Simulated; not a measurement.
# K2H8Al2, r2SCAN: a self-consistent calculation at fixed positions

Program: an electronic-structure code (development build), plane waves with its own PAW datasets. The cell is strained, with displaced atoms. It was generated, and needn't be a real material.

## Input

Lengths are in Å, energies in eV and positions fractional. Keys for the starting density, mixing and convergence are left out.

```yaml
crystal:
  lattice:
    - [0.022864, 5.321222, 0.094211]
    - [5.291494, 0.022864, 0.064828]
    - [2.581766, 2.56245, -6.319824]
  atoms:
    - { symbol: K, position: [0.369811, 0.111306, 0.761326] }
    - { symbol: K, position: [0.624019, 0.852787, 0.267416] }
    - { symbol: H, position: [0.908717, 0.807241, 0.915195] }
    - { symbol: H, position: [0.297683, 0.171165, 0.436823] }
    - { symbol: H, position: [0.659382, 0.292632, 0.917091] }
    - { symbol: H, position: [0.745552, 0.378303, 0.449076] }
    - { symbol: H, position: [0.100144, 0.168741, 0.096085] }
    - { symbol: H, position: [0.707627, 0.816755, 0.576112] }
    - { symbol: H, position: [0.290359, 0.733385, 0.084469] }
    - { symbol: H, position: [0.237315, 0.592491, 0.564886] }
    - { symbol: Al, position: [0.85941, 0.621296, 0.761147] }
    - { symbol: Al, position: [0.137129, 0.369197, 0.228066] }
kpoints:
  mp_grid: { grid: [4, 4, 3], shift: [0.5, 0.0, 0.0] }
magnetization:
  spin_polarized: false
scf:
  occupations: { method: fermi_dirac }
  lower_state_search: "off"
hamiltonian:
  pseudopotentials: { kind: paw }
  xc: r2scan
basis:
  ecutwfc: 500
```

## Result

- Free energy: -4293.3503 eV per cell, -357.7792 eV per atom (its zero depends on the PAW datasets)
- Energy extrapolated to zero smearing: -4293.3503 eV per cell
- Valence electrons: 32
- k-points at the start of the run: 24
- Spin: not polarised

Electrons near each atom are the smooth valence density's integral over a sphere (radii in Å: K 1.40, H 0.66, Al 1.40). The spheres may overlap, only waves up to 11 Å⁻¹ are summed, and the values aren't ionic charges.

| Atom | Electrons |
|---|---|
| K 1 | 7.87 |
| K 2 | 7.86 |
| H 3 | 0.64 |
| H 4 | 0.61 |
| H 5 | 0.64 |
| H 6 | 0.59 |
| H 7 | 0.67 |
| H 8 | 0.65 |
| H 9 | 0.63 |
| H 10 | 0.60 |
| Al 11 | 1.87 |
| Al 12 | 1.80 |

Long-wave Fourier components of the smooth valence density, as the integral over the cell of the density times exp(-iG·r), in electrons:

| h k l | d, Å | Re | Im |
|---|---|---|---|
| 0 0 1 | 6.395 | -0.29 | 0.14 |
| 1 0 0 | 4.973 | -7.39 | -0.29 |
| 0 1 0 | 4.930 | 7.13 | 0.99 |
| 1 0 1 | 4.852 | 7.52 | -1.04 |
| 0 1 1 | 4.848 | 7.36 | 0.09 |
| 1 1 1 | 3.766 | 0.06 | -0.10 |
| 1 -1 0 | 3.736 | 0.90 | -0.58 |
| 1 0 -1 | 3.384 | -4.45 | -0.88 |
| 0 1 -1 | 3.359 | -5.31 | -1.19 |
| 1 1 0 | 3.306 | -11.4 | -1.28 |
| 0 1 2 | 3.282 | -5.61 | 0.39 |
| 1 0 2 | 3.272 | 4.34 | -1.50 |
| 1 -1 -1 | 3.236 | -11.9 | -0.34 |
| 1 -1 1 | 3.215 | 11.5 | -2.19 |

This state isn't known to be the ground state.
